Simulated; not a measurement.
# Zn2F8B2, PBE: a self-consistent calculation at fixed positions

Program: an electronic-structure code (development build), plane waves with its own PAW datasets. The cell is a known structure type with other elements put in, then strained and with its atoms displaced. It was generated, and needn't be a real material.

## Input

Lengths are in Å, energies in eV and positions fractional. Keys for the starting density, mixing and convergence are left out.

```yaml
crystal:
  lattice:
    - [-0.137537, 4.858727, -0.021342]
    - [4.869872, -0.137537, -0.04335]
    - [2.411007, 2.38267, -5.184013]
  atoms:
    - { symbol: Zn, position: [0.986172, 0.991738, 0.990633] }
    - { symbol: Zn, position: [0.731515, 0.245684, 0.502625] }
    - { symbol: F, position: [0.239124, 0.345605, 0.829867] }
    - { symbol: F, position: [0.124586, 0.19502, 0.301048] }
    - { symbol: F, position: [0.937716, 0.827551, 0.807865] }
    - { symbol: F, position: [0.590455, 0.508205, 0.295776] }
    - { symbol: F, position: [0.523085, 0.895585, 0.659527] }
    - { symbol: F, position: [0.625786, 0.092468, 0.183565] }
    - { symbol: F, position: [0.819347, 0.420555, 0.684155] }
    - { symbol: F, position: [0.186485, 0.762814, 0.169742] }
    - { symbol: B, position: [0.489052, 0.503891, 0.01567] }
    - { symbol: B, position: [0.236142, 0.760787, 0.503056] }
kpoints:
  mp_grid: { grid: [4, 4, 4], shift: [0.5, 0.5, 0.5] }
magnetization:
  spin_polarized: false
scf:
  occupations: { method: fermi_dirac }
  lower_state_search: "off"
hamiltonian:
  pseudopotentials: { kind: paw }
  xc: pbe
basis:
  ecutwfc: 420
```

## Result

- Free energy: -13405.7704 eV per cell, -1117.1475 eV per atom (its zero depends on the PAW datasets)
- Energy extrapolated to zero smearing: -13405.7061 eV per cell
- Valence electrons: 86
- k-points at the start of the run: 32
- Spin: not polarised

Electrons near each atom are the smooth valence density's integral over a sphere (radii in Å: Zn 1.40, F 0.96, B 1.15). The spheres may overlap, only waves up to 11 Å⁻¹ are summed, and the values aren't ionic charges.

| Atom | Electrons |
|---|---|
| Zn 1 | 13.11 |
| Zn 2 | 13.24 |
| F 3 | 6.75 |
| F 4 | 6.67 |
| F 5 | 6.77 |
| F 6 | 6.72 |
| F 7 | 6.81 |
| F 8 | 6.68 |
| F 9 | 6.71 |
| F 10 | 6.69 |
| B 11 | 1.82 |
| B 12 | 1.81 |

Long-wave Fourier components of the smooth valence density, as its integral over the cell times exp(-iG·r), in electrons:

| h k l | d, Å | Re | Im |
|---|---|---|---|
| 0 0 1 | 5.151 | 1.16 | -0.18 |
| 0 1 1 | 4.429 | 6.12 | 8.87 |
| 1 0 1 | 4.406 | 8.23 | -6.32 |
| 1 0 0 | 4.374 | 6.89 | 9.06 |
| 0 1 0 | 4.368 | 8.88 | -9.08 |
| 1 -1 0 | 3.537 | -0.27 | -1.78 |
| 1 1 1 | 3.342 | 0.16 | -0.11 |
| 1 -1 -1 | 2.924 | 19.9 | -0.53 |
| 1 -1 1 | 2.907 | 16.7 | 0.73 |
| 0 1 2 | 2.829 | 14.9 | -10.3 |
| 1 1 2 | 2.828 | 15.5 | 2.14 |
| 1 0 2 | 2.816 | 12.1 | 14.8 |
| 1 0 -1 | 2.791 | 15.5 | -16.4 |
| 0 1 -1 | 2.782 | 12.2 | 10.8 |

This state isn't known to be the ground state.
